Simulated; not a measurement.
# N6Mg6B2Si, r2SCAN: a self-consistent calculation at fixed positions

Program: an electronic-structure code (development build), plane waves with its own PAW datasets. The cell is a crystal's, with a point defect. It was generated, and needn't be a real material.

## Input

Lengths are in Å, energies in eV and positions fractional. Keys for the starting density, mixing and convergence are left out.

```yaml
crystal:
  lattice:
    - [1.796182, 3.203368, 0.033907]
    - [-1.812754, 3.212941, 0.034683]
    - [-0.003511, 0.179152, 16.629479]
  atoms:
    - { symbol: "N", position: [0.304705, 0.290503, 0.256322] }
    - { symbol: "N", position: [0.649447, 0.700762, 0.745208] }
    - { symbol: "N", position: [0.047483, 0.920687, 0.089807] }
    - { symbol: "N", position: [0.052174, 0.969119, 0.588247] }
    - { symbol: "N", position: [0.983311, 0.982005, 0.417968] }
    - { symbol: "N", position: [0.988268, 0.000607, 0.905611] }
    - { symbol: Mg, position: [0.342117, 0.340293, 0.120197] }
    - { symbol: Mg, position: [0.690478, 0.70671, 0.632804] }
    - { symbol: Mg, position: [0.281542, 0.349816, 0.375175] }
    - { symbol: Mg, position: [0.689467, 0.617093, 0.854031] }
    - { symbol: Mg, position: [0.986866, 0.003856, 0.248146] }
    - { symbol: Mg, position: [0.001339, 0.00824, 0.759598] }
    - { symbol: B, position: [0.036361, 0.94411, 0.007352] }
    - { symbol: B, position: [0.980639, 0.981335, 0.501191] }
    - { symbol: Si, position: [0.419062, 0.078625, 0.510691] }
kpoints:
  mp_grid: { grid: [6, 6, 1], shift: [0.0, 0.5, 0.0] }
magnetization:
  spin_polarized: false
scf:
  occupations: { method: methfessel_paxton, width: 0.0836 }
  lower_state_search: "off"
hamiltonian:
  pseudopotentials: { kind: paw }
  xc: r2scan
total_charge: 1
basis:
  ecutwfc: 500
```

## Result

- Free energy: -14829.1531 eV per cell, -988.6102 eV per atom (its zero depends on the PAW datasets)
- Energy extrapolated to zero smearing: -14829.1532 eV per cell
- Valence electrons: 99
- k-points at the start of the run: 18
- Spin: not polarised

Electrons near each atom are the smooth valence density's integral over a sphere (radii in Å: N 1.02, Mg 1.40, B 1.15, Si 1.40). The spheres may overlap, only waves up to 11 Å⁻¹ are summed, and the values aren't ionic charges.

| Atom | Electrons |
|---|---|
| N 1 | 4.86 |
| N 2 | 5.03 |
| N 3 | 5.13 |
| N 4 | 5.02 |
| N 5 | 5.06 |
| N 6 | 4.74 |
| Mg 7 | 9.30 |
| Mg 8 | 9.69 |
| Mg 9 | 9.45 |
| Mg 10 | 9.65 |
| Mg 11 | 9.33 |
| Mg 12 | 9.37 |
| B 13 | 3.27 |
| B 14 | 4.41 |
| Si 15 | 3.98 |

Long-wave Fourier components of the smooth valence density, as its integral over the cell times exp(-iG·r), in electrons:

| h k l | d, Å | Re | Im |
|---|---|---|---|
| 0 0 1 | 16.627 | -4.07 | 1.83 |
| 0 0 2 | 8.313 | -14.2 | 0.05 |
| 0 0 3 | 5.542 | -5.33 | -3.94 |
| 0 0 4 | 4.157 | -10.8 | -5.90 |
| 0 0 5 | 3.325 | 1.00 | -5.34 |
| 1 1 0 | 3.208 | 8.60 | 1.60 |
| 1 1 1 | 3.162 | 29.4 | 0.32 |
| 0 1 0 | 3.152 | 14.4 | 2.23 |
| 1 0 0 | 3.138 | 15.8 | -1.91 |
| 1 1 -1 | 3.137 | -18.3 | 0.01 |
| 0 1 1 | 3.103 | -26.2 | -0.52 |
| 0 1 -1 | 3.091 | 20.6 | -0.76 |
| 1 0 1 | 3.090 | -25.5 | -1.03 |
| 1 0 -1 | 3.078 | 24.8 | 1.62 |

This state isn't known to be the ground state.
